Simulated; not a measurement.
# Ba2Ti2O6, PBE: a self-consistent calculation at fixed positions

Program: an electronic-structure code (development build), plane waves with its own PAW datasets. The cell matches entry 5910149 of the Crystallography Open Database, at 1.000 times its volume per atom.

## Input

Lengths are in Å, energies in eV and positions fractional. Keys for the starting density, mixing and convergence are left out.

```yaml
crystal:
  lattice:
    - [7.93864917, 0.0, 0.0]
    - [0.0, 3.96932458, 0.0]
    - [0.0, 0.0, 3.96932458]
  atoms:
    - { symbol: Ba, position: [0.0, 0.0, 0.0] }
    - { symbol: Ba, position: [0.5, 0.0, 0.0] }
    - { symbol: Ti, position: [0.25, 0.5, 0.5] }
    - { symbol: Ti, position: [0.75, 0.5, 0.5] }
    - { symbol: O, position: [0.25, 0.5, 0.0] }
    - { symbol: O, position: [0.75, 0.5, 0.0] }
    - { symbol: O, position: [0.0, 0.5, 0.5] }
    - { symbol: O, position: [0.5, 0.5, 0.5] }
    - { symbol: O, position: [0.25, 0.0, 0.5] }
    - { symbol: O, position: [0.75, 0.0, 0.5] }
kpoints:
  mp_grid: { grid: [3, 5, 5], shift: [0.0, 0.5, 0.5] }
magnetization:
  spin_polarized: true
scf:
  occupations: { method: methfessel_paxton, width: 0.0181 }
hamiltonian:
  pseudopotentials: { kind: paw }
  xc: pbe
basis:
  ecutwfc: 420
```

## Result

- Free energy: -20319.0425 eV per cell, -2031.9042 eV per atom (its zero depends on the PAW datasets)
- Energy extrapolated to zero smearing: -20319.0425 eV per cell
- Valence electrons: 80
- k-points at the start of the run: 12
- Spin: collinear, with every site's spin moment under 0.01 μB

Electrons near each atom are the smooth valence density's integral over a sphere (radii in Å: Ba 1.40, Ti 1.40, O 0.95). The spheres may overlap, only waves up to 11 Å⁻¹ are summed, and the values aren't ionic charges.

| Atom | Electrons |
|---|---|
| Ba 1 | 7.47 |
| Ba 2 | 7.47 |
| Ti 3 | 11.82 |
| Ti 4 | 11.82 |
| O 5 | 5.72 |
| O 6 | 5.72 |
| O 7 | 5.72 |
| O 8 | 5.72 |
| O 9 | 5.72 |
| O 10 | 5.72 |

Long-wave Fourier components of the smooth valence density, as its integral over the cell times exp(-iG·r), in electrons:

| h k l | d, Å | Re | Im |
|---|---|---|---|
| 2 0 0 | 3.969 | -17.0 | 0.00 |
| 0 0 1 | 3.969 | -17.0 | 0.00 |
| 0 1 0 | 3.969 | -17.0 | 0.00 |
| 2 0 1 | 2.807 | 10.9 | 0.00 |
| 2 0 -1 | 2.807 | 10.9 | 0.00 |
| 2 1 0 | 2.807 | 10.9 | 0.00 |
| 2 -1 0 | 2.807 | 10.9 | 0.00 |
| 0 1 1 | 2.807 | 11.0 | 0.00 |
| 0 1 -1 | 2.807 | 11.0 | 0.00 |
| 2 1 1 | 2.292 | 13.9 | 0.00 |
| 2 1 -1 | 2.292 | 13.9 | 0.00 |
| 2 -1 1 | 2.292 | 13.9 | 0.00 |
| 2 -1 -1 | 2.292 | 13.9 | 0.00 |
| 4 0 0 | 1.985 | 29.3 | 0.00 |

This state isn't known to be the ground state.
